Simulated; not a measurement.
# Hg2PbCl6, a composed functional: a self-consistent calculation at fixed positions

Program: an electronic-structure code (development build), plane waves with its own PAW datasets. The cell is a known structure type with other elements put in, then strained and with its atoms displaced. It was generated, and needn't be a real material.

## Input

Lengths are in Å, energies in eV and positions fractional. Keys for the starting density, mixing and convergence are left out.

```yaml
crystal:
  lattice:
    - [-0.011202, 4.951398, 4.966236]
    - [4.954253, 0.005514, 4.94952]
    - [4.939348, 4.919777, 0.020419]
  atoms:
    - { symbol: Hg, position: [0.242236, 0.261963, 0.251354] }
    - { symbol: Hg, position: [0.739855, 0.75517, 0.759049] }
    - { symbol: Pb, position: [0.998279, 0.001797, 0.996004] }
    - { symbol: Cl, position: [0.765464, 0.233413, 0.23817] }
    - { symbol: Cl, position: [0.240083, 0.760041, 0.245453] }
    - { symbol: Cl, position: [0.23349, 0.775914, 0.759653] }
    - { symbol: Cl, position: [0.757392, 0.240534, 0.755152] }
    - { symbol: Cl, position: [0.236818, 0.241245, 0.761484] }
    - { symbol: Cl, position: [0.759608, 0.763669, 0.232783] }
kpoints:
  mp_grid: { grid: [3, 3, 3], shift: [0.0, 0.0, 0.5] }
magnetization:
  spin_polarized: false
scf:
  occupations: { method: fermi_dirac }
  lower_state_search: "off"
hamiltonian:
  pseudopotentials: { kind: paw }
  xc:
    exchange: { pbe: { weight: 1.0, kappa: 0.898, mu: 0.1369 } }
    correlation: pbesol
basis:
  ecutwfc: 420
```

## Result

- Free energy: -45552.8242 eV per cell, -5061.4249 eV per atom (its zero depends on the PAW datasets)
- Energy extrapolated to zero smearing: -45552.7489 eV per cell
- Valence electrons: 96
- k-points at the start of the run: 14
- Spin: not polarised

Electrons near each atom are the smooth valence density's integral over a sphere (radii in Å: Hg 1.40, Pb 1.40, Cl 1.28). The spheres may overlap, only waves up to 11 Å⁻¹ are summed, and the values aren't ionic charges.

| Atom | Electrons |
|---|---|
| Hg 1 | 18.27 |
| Hg 2 | 18.27 |
| Pb 3 | 12.49 |
| Cl 4 | 6.22 |
| Cl 5 | 6.18 |
| Cl 6 | 6.25 |
| Cl 7 | 6.21 |
| Cl 8 | 6.21 |
| Cl 9 | 6.21 |

Long-wave Fourier components of the smooth valence density, as its integral over the cell times exp(-iG·r), in electrons:

| h k l | d, Å | Re | Im |
|---|---|---|---|
| 1 0 0 | 5.732 | 13.7 | 0.12 |
| 1 1 1 | 5.715 | 13.5 | 0.25 |
| 0 1 0 | 5.706 | 13.6 | -0.15 |
| 0 0 1 | 5.683 | 14.3 | 0.27 |
| 0 1 1 | 4.952 | -11.1 | 3.22 |
| 1 1 0 | 4.948 | -11.4 | -0.25 |
| 1 0 1 | 4.933 | -11.5 | -0.03 |
| 2 1 1 | 3.506 | 28.0 | 0.59 |
| 1 -1 0 | 3.504 | 28.0 | 3.13 |
| 1 2 1 | 3.502 | 28.1 | -1.80 |
| 1 0 -1 | 3.499 | 28.0 | 2.52 |
| 1 1 2 | 3.486 | 27.9 | -0.98 |
| 0 1 -1 | 3.480 | 27.9 | -0.92 |
| 1 -1 -1 | 2.991 | 6.78 | -0.02 |

This state isn't known to be the ground state.
